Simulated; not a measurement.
# Ag2Sb2Li4Be, r2SCAN: a self-consistent calculation at fixed positions

Program: an electronic-structure code (development build), plane waves with its own PAW datasets. The cell is a crystal's, with a point defect. It was generated, and needn't be a real material.

## Input

Lengths are in Å, energies in eV and positions fractional. Keys for the starting density, mixing and convergence are left out.

```yaml
crystal:
  lattice:
    - [-3.354595, -0.032499, 3.371711]
    - [3.378739, -9.2e-05, 3.395855]
    - [0.032406, 6.728396, -0.032591]
  atoms:
    - { symbol: Ag, position: [0.01072, 0.486028, 0.76795] }
    - { symbol: Ag, position: [0.487204, 0.016103, 0.245472] }
    - { symbol: Sb, position: [0.99995, 0.020471, 0.00638] }
    - { symbol: Sb, position: [0.474435, 0.499749, 0.518738] }
    - { symbol: Li, position: [0.023982, 0.484421, 0.268401] }
    - { symbol: Li, position: [0.514933, 0.966565, 0.746962] }
    - { symbol: Li, position: [0.027575, 0.023628, 0.482462] }
    - { symbol: Li, position: [0.488158, 0.535206, 0.007226] }
    - { symbol: Be, position: [0.628464, 0.14024, 0.498854] }
kpoints:
  mp_grid: { grid: [4, 4, 3], shift: [0.0, 0.5, 0.0] }
magnetization:
  spin_polarized: false
scf:
  occupations: { method: fermi_dirac }
  lower_state_search: "off"
hamiltonian:
  pseudopotentials: { kind: paw }
  xc: r2scan
basis:
  ecutwfc: 500
```

## Result

- Free energy: -29117.7432 eV per cell, -3235.3048 eV per atom (its zero depends on the PAW datasets)
- Energy extrapolated to zero smearing: -29117.7153 eV per cell
- Valence electrons: 82
- k-points at the start of the run: 24
- Spin: not polarised

Electrons near each atom are the smooth valence density's integral over a sphere (radii in Å: Ag 1.40, Sb 1.40, Li 1.40, Be 1.31). The spheres may overlap, only waves up to 11 Å⁻¹ are summed, and the values aren't ionic charges.

| Atom | Electrons |
|---|---|
| Ag 1 | 18.08 |
| Ag 2 | 18.31 |
| Sb 3 | 13.17 |
| Sb 4 | 13.49 |
| Li 5 | 2.63 |
| Li 6 | 2.90 |
| Li 7 | 2.85 |
| Li 8 | 2.52 |
| Be 9 | 3.34 |

Long-wave Fourier components of the smooth valence density, as its integral over the cell times exp(-iG·r), in electrons:

| h k l | d, Å | Re | Im |
|---|---|---|---|
| 0 0 1 | 6.728 | 0.47 | 0.58 |
| 0 1 0 | 4.790 | 0.89 | -5.20 |
| 1 0 0 | 4.756 | -0.73 | -3.96 |
| 1 0 -1 | 3.909 | 19.6 | -22.4 |
| 0 1 1 | 3.902 | 14.5 | -26.9 |
| 0 1 -1 | 3.902 | 16.4 | 27.1 |
| 1 0 1 | 3.859 | 18.3 | 24.2 |
| 1 1 0 | 3.384 | -8.02 | 0.24 |
| 1 -1 0 | 3.366 | -8.41 | 4.06 |
| 0 0 2 | 3.364 | -6.84 | -0.12 |
| 1 1 -1 | 3.035 | -2.01 | -3.43 |
| 1 -1 -1 | 3.022 | 3.56 | 0.04 |
| 1 1 1 | 3.011 | -0.96 | -2.56 |
| 1 -1 1 | 2.999 | -5.35 | 0.85 |

This state isn't known to be the ground state.
